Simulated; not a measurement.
# Ta2Pt4Si6, a composed functional: a self-consistent calculation at fixed positions

Program: an electronic-structure code (development build), plane waves with its own PAW datasets. The cell is a known structure type with other elements put in, at an estimated volume. It was generated, and needn't be a real material.

## Input

Lengths are in Å, energies in eV and positions fractional. Keys for the starting density, mixing and convergence are left out.

```yaml
crystal:
  lattice:
    - [3.516987, 0.0, 0.0]
    - [0.0, 9.236757, 0.0]
    - [0.0, 0.0, 5.533836]
  atoms:
    - { symbol: Ta, position: [0.0, 0.60503, 0.0003] }
    - { symbol: Ta, position: [0.0, 0.39497, 0.5003] }
    - { symbol: Pt, position: [0.5, 0.03196, 0.0] }
    - { symbol: Pt, position: [0.5, 0.96804, 0.5] }
    - { symbol: Pt, position: [0.0, 0.28522, 0.003] }
    - { symbol: Pt, position: [0.0, 0.71478, 0.503] }
    - { symbol: Si, position: [0.5, 0.2218, 0.6822] }
    - { symbol: Si, position: [0.5, 0.7782, 0.1822] }
    - { symbol: Si, position: [0.5, 0.4328, 0.1676] }
    - { symbol: Si, position: [0.5, 0.5672, 0.6676] }
    - { symbol: Si, position: [0.0, 0.131, 0.3482] }
    - { symbol: Si, position: [0.0, 0.869, 0.8482] }
kpoints:
  mp_grid: { grid: [5, 2, 3], shift: [0.5, 0.0, 0.0] }
magnetization:
  spin_polarized: false
scf:
  occupations: { method: fermi_dirac, width: 0.0439 }
  lower_state_search: "off"
hamiltonian:
  pseudopotentials: { kind: paw }
  xc: { exchange: { rpw86: 0.17, slater: 0.83 }, correlation: pbe }
basis:
  ecutwfc: 420
```

## Result

- Free energy: -71884.1664 eV per cell, -5990.3472 eV per atom (its zero depends on the PAW datasets)
- Energy extrapolated to zero smearing: -71884.1516 eV per cell
- Valence electrons: 122
- k-points at the start of the run: 12
- Spin: not polarised

Electrons near each atom are the smooth valence density's integral over a sphere (radii in Å: Ta 1.40, Pt 1.40, Si 1.40). The spheres may overlap, only waves up to 11 Å⁻¹ are summed, and the values aren't ionic charges.

| Atom | Electrons |
|---|---|
| Ta 1 | 11.57 |
| Ta 2 | 11.57 |
| Pt 3 | 17.18 |
| Pt 4 | 17.18 |
| Pt 5 | 17.32 |
| Pt 6 | 17.32 |
| Si 7 | 3.74 |
| Si 8 | 3.74 |
| Si 9 | 3.95 |
| Si 10 | 3.95 |
| Si 11 | 3.73 |
| Si 12 | 3.73 |

Long-wave Fourier components of the smooth valence density, as its integral over the cell times exp(-iG·r), in electrons:

| h k l | d, Å | Re | Im |
|---|---|---|---|
| 0 1 0 | 9.237 | 6.41 | 0.00 |
| 0 1 1 | 4.747 | -0.77 | -19.1 |
| 0 1 -1 | 4.747 | 0.77 | -19.1 |
| 0 2 0 | 4.618 | 3.61 | 0.00 |
| 0 2 1 | 3.546 | 0.70 | -10.9 |
| 0 2 -1 | 3.546 | -0.70 | -10.9 |
| 1 0 0 | 3.517 | 12.5 | 0.00 |
| 1 1 0 | 3.287 | -35.7 | 0.00 |
| 1 -1 0 | 3.287 | -35.7 | 0.00 |
| 0 3 0 | 3.079 | 33.7 | 0.00 |
| 1 1 1 | 2.826 | -2.28 | -7.97 |
| 1 1 -1 | 2.826 | 2.28 | -7.97 |
| 1 -1 1 | 2.826 | 2.28 | 7.97 |
| 1 -1 -1 | 2.826 | -2.28 | 7.97 |

This state isn't known to be the ground state.
